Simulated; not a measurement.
# Rh2P, a composed functional: a self-consistent calculation at fixed positions

Program: an electronic-structure code (development build), plane waves with its own PAW datasets. The cell is a known structure type with other elements put in, at an estimated volume. It was generated, and needn't be a real material.

## Input

Lengths are in Å, energies in eV and positions fractional. Keys for the starting density, mixing and convergence are left out.

```yaml
crystal:
  lattice:
    - [0.0, 2.74733721, 2.74733721]
    - [2.74733721, 0.0, 2.74733721]
    - [2.74733721, 2.74733721, 0.0]
  atoms:
    - { symbol: Rh, position: [0.25, 0.25, 0.25] }
    - { symbol: Rh, position: [0.75, 0.75, 0.75] }
    - { symbol: P, position: [0.0, 0.0, 0.0] }
kpoints:
  mp_grid: { grid: [6, 6, 6], shift: [0.0, 0.0, 0.0] }
magnetization:
  spin_polarized: false
scf:
  occupations: { method: fermi_dirac, width: 0.1081 }
  lower_state_search: "off"
hamiltonian:
  pseudopotentials: { kind: paw }
  xc: { exchange: r2scan, correlation: pbesol }
basis:
  ecutwfc: 500
```

## Result

- Free energy: -13610.4333 eV per cell, -4536.8111 eV per atom (its zero depends on the PAW datasets)
- Energy extrapolated to zero smearing: -13610.4137 eV per cell
- Valence electrons: 39
- k-points at the start of the run: 16
- Spin: not polarised

Electrons near each atom are the smooth valence density's integral over a sphere (radii in Å: Rh 1.40, P 1.39). The spheres may overlap, only waves up to 11 Å⁻¹ are summed, and the values aren't ionic charges.

| Atom | Electrons |
|---|---|
| Rh 1 | 16.67 |
| Rh 2 | 16.67 |
| P 3 | 5.54 |

Long-wave Fourier components of the smooth valence density, as its integral over the cell times exp(-iG·r), in electrons:

| h k l | d, Å | Re | Im |
|---|---|---|---|
| 0 0 1 | 3.172 | 1.96 | 0.00 |
| 0 1 0 | 3.172 | 1.96 | 0.00 |
| 1 0 0 | 3.172 | 1.96 | 0.00 |
| 1 1 1 | 3.172 | 1.96 | 0.00 |
| 0 1 1 | 2.747 | -18.4 | 0.00 |
| 1 0 1 | 2.747 | -18.4 | 0.00 |
| 1 1 0 | 2.747 | -18.4 | 0.00 |
| 0 1 -1 | 1.943 | 13.0 | 0.00 |
| 1 0 -1 | 1.943 | 13.0 | 0.00 |
| 1 1 2 | 1.943 | 13.0 | 0.00 |
| 1 -1 0 | 1.943 | 13.0 | 0.00 |
| 1 2 1 | 1.943 | 13.0 | 0.00 |
| 2 1 1 | 1.943 | 13.0 | 0.00 |
| 1 1 -1 | 1.657 | -0.20 | 0.00 |

This state isn't known to be the ground state.
